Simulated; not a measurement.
# BaPd, revPBE with spin-orbit coupling: a self-consistent calculation at fixed positions

Program: an electronic-structure code (development build), plane waves with its own PAW datasets. The cell is a known structure type with other elements put in, then strained and with its atoms displaced. It was generated, and needn't be a real material.

## Input

Lengths are in Å, energies in eV and positions fractional. Keys for the starting density, mixing and convergence are left out.

```yaml
crystal:
  lattice:
    - [3.83262, 0.013612, -0.029714]
    - [0.013612, 3.873028, -0.011179]
    - [-0.029714, -0.011179, 3.843801]
  atoms:
    - { symbol: Ba, position: [0.98487, 0.027954, 0.990515] }
    - { symbol: Pd, position: [0.563863, 0.552949, 0.472933], spin: 1, spin_axis: [-0.00773, -0.00291, 0.99997] }
kpoints:
  mp_grid: { grid: [5, 5, 5], shift: [0.5, 0.0, 0.0] }
magnetization:
  noncollinear: true
  spin_orbit: true
scf:
  occupations: { method: fermi_dirac }
hamiltonian:
  pseudopotentials: { kind: paw_fr }
  xc: revpbe
basis:
  ecutwfc: 420
```

## Result

- Free energy: -12942.4418 eV per cell, -6471.2209 eV per atom (its zero depends on the PAW datasets)
- Energy extrapolated to zero smearing: -12942.4358 eV per cell
- Valence electrons: 28
- k-points at the start of the run: 125
- Spin: spinor wavefunctions, with every site's spin moment under 0.01 μB

Electrons near each atom are the smooth valence density's integral over a sphere (radii in Å: Ba 1.40, Pd 1.40). The spheres may overlap, only waves up to 11 Å⁻¹ are summed, and the values aren't ionic charges.

| Atom | Electrons |
|---|---|
| Ba 1 | 7.43 |
| Pd 2 | 17.21 |

Long-wave Fourier components of the smooth valence density, as the integral over the cell of the density times exp(-iG·r), in electrons:

| h k l | d, Å | Re | Im |
|---|---|---|---|
| 0 1 0 | 3.873 | -8.16 | 3.65 |
| 0 0 1 | 3.843 | -8.64 | -2.04 |
| 1 0 0 | 3.832 | -7.75 | 5.86 |
| 0 1 -1 | 2.736 | 12.2 | -5.87 |
| 1 0 -1 | 2.735 | 11.9 | -5.75 |
| 1 1 0 | 2.734 | 10.8 | -7.47 |
| 0 1 1 | 2.720 | 13.4 | -2.06 |
| 1 -1 0 | 2.715 | 13.4 | 0.00 |
| 1 0 1 | 2.693 | 13.1 | -2.03 |
| 1 1 -1 | 2.244 | -3.69 | 6.56 |
| 1 -1 -1 | 2.225 | -6.73 | 2.36 |
| 1 1 1 | 2.212 | -5.59 | 4.51 |
| 1 -1 1 | 2.210 | -6.95 | -0.35 |
| 0 2 0 | 1.937 | 6.24 | -4.62 |

This state isn't known to be the ground state.
